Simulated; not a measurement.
# LiCu2, PBEsol with spin-orbit coupling: a self-consistent calculation at fixed positions

Program: an electronic-structure code (development build), plane waves with its own PAW datasets. The cell is a known structure type with other elements put in, then strained and with its atoms displaced. It was generated, and needn't be a real material.

## Input

Lengths are in Å, energies in eV and positions fractional. Keys for the starting density, mixing and convergence are left out.

```yaml
crystal:
  lattice:
    - [3.083788, -0.020003, -0.00283]
    - [-1.559217, 2.628227, 0.016898]
    - [-0.004564, 0.028829, 4.819696]
  atoms:
    - { symbol: Li, position: [0.967921, 0.972291, 0.971998] }
    - { symbol: Cu, position: [0.372454, 0.742229, 0.270667], spin: 1, spin_axis: [-0.00095, 0.00598, 0.99998] }
    - { symbol: Cu, position: [0.647334, 0.316478, 0.733799], spin: 1, spin_axis: [-0.00095, 0.00598, 0.99998] }
kpoints:
  mp_grid: { grid: [7, 7, 4], shift: [0.0, 0.0, 0.5] }
magnetization:
  noncollinear: true
  spin_orbit: true
scf:
  occupations: { method: fermi_dirac, width: 0.0141 }
hamiltonian:
  pseudopotentials: { kind: paw_fr }
  xc: pbesol
basis:
  ecutwfc: 420
```

## Result

- Free energy: -13379.1379 eV per cell, -4459.7126 eV per atom (its zero depends on the PAW datasets)
- Energy extrapolated to zero smearing: -13379.1376 eV per cell
- Valence electrons: 41
- k-points at the start of the run: 196
- Spin: spinor wavefunctions, with every site's spin moment under 0.01 μB

Electrons near each atom are the smooth valence density's integral over a sphere (radii in Å: Li 1.40, Cu 1.40). The spheres may overlap, only waves up to 11 Å⁻¹ are summed, and the values aren't ionic charges.

| Atom | Electrons |
|---|---|
| Li 1 | 4.05 |
| Cu 2 | 18.28 |
| Cu 3 | 18.39 |

Long-wave Fourier components of the smooth valence density, as its integral over the cell times exp(-iG·r), in electrons:

| h k l | d, Å | Re | Im |
|---|---|---|---|
| 0 0 1 | 4.819 | -1.52 | 0.48 |
| 1 -1 0 | 2.672 | -14.3 | -1.93 |
| 1 0 0 | 2.642 | -16.0 | 1.45 |
| 0 1 0 | 2.618 | -4.45 | 1.44 |
| 0 0 2 | 2.410 | -23.6 | 1.29 |
| 1 -1 -1 | 2.345 | -16.9 | -2.78 |
| 1 -1 1 | 2.330 | 23.4 | 2.70 |
| 1 0 1 | 2.321 | -15.7 | 1.91 |
| 1 0 -1 | 2.312 | 22.4 | -0.96 |
| 0 1 1 | 2.312 | 26.0 | -4.38 |
| 0 1 -1 | 2.289 | -21.6 | 3.99 |
| 1 -1 -2 | 1.796 | 16.9 | 1.92 |
| 1 0 2 | 1.784 | 17.8 | -0.78 |
| 0 1 2 | 1.784 | 1.26 | 0.67 |

This state isn't known to be the ground state.
